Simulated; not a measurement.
# Na4I2Cd2, PBE: a self-consistent calculation at fixed positions

Program: an electronic-structure code (development build), plane waves with its own PAW datasets. The cell is a known structure type with other elements put in, then strained and with its atoms displaced. It was generated, and needn't be a real material.

## Input

Lengths are in Å, energies in eV and positions fractional. Keys for the starting density, mixing and convergence are left out.

```yaml
crystal:
  lattice:
    - [7.453539, 0.223545, 0.075361]
    - [0.137093, 4.472115, 0.027097]
    - [0.077962, 0.045688, 7.532765]
  atoms:
    - { symbol: Na, position: [0.530852, 0.996973, 0.749587] }
    - { symbol: Na, position: [0.995173, 0.492217, 0.758758] }
    - { symbol: Na, position: [0.514354, 0.983779, 0.254089] }
    - { symbol: Na, position: [0.997376, 0.496904, 0.250061] }
    - { symbol: I, position: [0.182219, 0.002406, 0.497485] }
    - { symbol: I, position: [0.356426, 0.515983, 0.989605] }
    - { symbol: Cd, position: [0.687803, 0.506956, 0.501673] }
    - { symbol: Cd, position: [0.852919, 0.984364, 0.997068] }
kpoints:
  mp_grid: { grid: [3, 4, 3], shift: [0.5, 0.0, 0.5] }
magnetization:
  spin_polarized: false
scf:
  occupations: { method: fermi_dirac }
  lower_state_search: "off"
hamiltonian:
  pseudopotentials: { kind: paw }
  xc: pbe
basis:
  ecutwfc: 420
```

## Result

- Free energy: -37484.0876 eV per cell, -4685.5109 eV per atom (its zero depends on the PAW datasets)
- Energy extrapolated to zero smearing: -37484.0531 eV per cell
- Valence electrons: 110
- k-points at the start of the run: 19
- Spin: not polarised

Electrons near each atom are the smooth valence density's integral over a sphere (radii in Å: Na 1.40, I 1.40, Cd 1.40). The spheres may overlap, only waves up to 11 Å⁻¹ are summed, and the values aren't ionic charges.

| Atom | Electrons |
|---|---|
| Na 1 | 8.27 |
| Na 2 | 8.27 |
| Na 3 | 8.26 |
| Na 4 | 8.26 |
| I 5 | 15.13 |
| I 6 | 15.13 |
| Cd 7 | 18.68 |
| Cd 8 | 18.68 |

Long-wave Fourier components of the smooth valence density, as its integral over the cell times exp(-iG·r), in electrons:

| h k l | d, Å | Re | Im |
|---|---|---|---|
| 0 0 1 | 7.531 | 0.19 | 1.30 |
| 1 0 0 | 7.442 | 1.12 | 8.64 |
| 1 0 1 | 5.347 | 2.30 | -0.84 |
| 1 0 -1 | 5.242 | 3.95 | 0.04 |
| 0 1 0 | 4.466 | -0.03 | 3.87 |
| 1 1 0 | 3.936 | -2.01 | -3.48 |
| 0 1 1 | 3.860 | 6.51 | 1.40 |
| 0 1 -1 | 3.822 | 5.12 | 3.01 |
| 0 0 2 | 3.766 | 25.7 | 3.33 |
| 1 -1 0 | 3.731 | -0.04 | -0.33 |
| 2 0 0 | 3.721 | 2.13 | 3.30 |
| 1 1 1 | 3.518 | 4.09 | 46.0 |
| 1 1 -1 | 3.459 | 7.61 | 43.9 |
| 1 0 2 | 3.387 | 2.10 | 3.82 |

This state isn't known to be the ground state.
